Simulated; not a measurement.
# LuS2Rb, PBE: a self-consistent calculation at fixed positions

Program: an electronic-structure code (development build), plane waves with its own PAW datasets. The cell is strained, with displaced atoms. It was generated, and needn't be a real material.

## Input

Lengths are in Å, energies in eV and positions fractional. Keys for the starting density, mixing and convergence are left out.

```yaml
crystal:
  lattice:
    - [1.930223, 3.47336, 0.076501]
    - [-1.997273, 3.512071, 0.075488]
    - [0.024282, -2.161096, 7.721249]
  atoms:
    - { symbol: Lu, position: [0.490907, 0.542573, 0.490503] }
    - { symbol: S, position: [0.255107, 0.236373, 0.72158] }
    - { symbol: S, position: [0.756731, 0.727616, 0.291903] }
    - { symbol: Rb, position: [0.024455, 0.007667, 0.991042] }
kpoints:
  mp_grid: { grid: [5, 5, 3], shift: [0.0, 0.5, 0.0] }
magnetization:
  spin_polarized: false
scf:
  occupations: { method: fermi_dirac }
  lower_state_search: "off"
hamiltonian:
  pseudopotentials: { kind: paw }
  xc: pbe
basis:
  ecutwfc: 420
```

## Result

- Free energy: -19810.5282 eV per cell, -4952.6320 eV per atom (its zero depends on the PAW datasets)
- Energy extrapolated to zero smearing: -19810.5282 eV per cell
- Valence electrons: 46
- k-points at the start of the run: 38
- Spin: not polarised

Electrons near each atom are the smooth valence density's integral over a sphere (radii in Å: Lu 1.40, S 1.32, Rb 1.40). The spheres may overlap, only waves up to 11 Å⁻¹ are summed, and the values aren't ionic charges.

| Atom | Electrons |
|---|---|
| Lu 1 | 22.73 |
| S 2 | 5.32 |
| S 3 | 5.40 |
| Rb 4 | 7.51 |

Long-wave Fourier components of the smooth valence density, as its integral over the cell times exp(-iG·r), in electrons:

| h k l | d, Å | Re | Im |
|---|---|---|---|
| 0 0 1 | 7.766 | -17.8 | -0.80 |
| 0 0 2 | 3.883 | 17.7 | 3.50 |
| 1 1 -1 | 3.430 | -11.3 | 3.85 |
| 0 1 0 | 3.424 | -13.0 | 4.62 |
| 1 1 0 | 3.384 | 16.1 | -5.31 |
| 1 0 0 | 3.369 | -13.4 | -1.77 |
| 0 1 -1 | 3.291 | 15.8 | -7.25 |
| 1 0 -1 | 3.240 | 16.4 | -1.04 |
| 0 1 1 | 2.996 | 26.2 | -3.13 |
| 1 0 1 | 2.961 | 26.1 | 1.16 |
| 1 1 -2 | 2.938 | 24.4 | -5.95 |
| 1 1 1 | 2.853 | -11.6 | 1.99 |
| 0 1 -2 | 2.747 | -9.39 | 6.01 |
| 1 0 -2 | 2.715 | -10.7 | 0.14 |

This state isn't known to be the ground state.
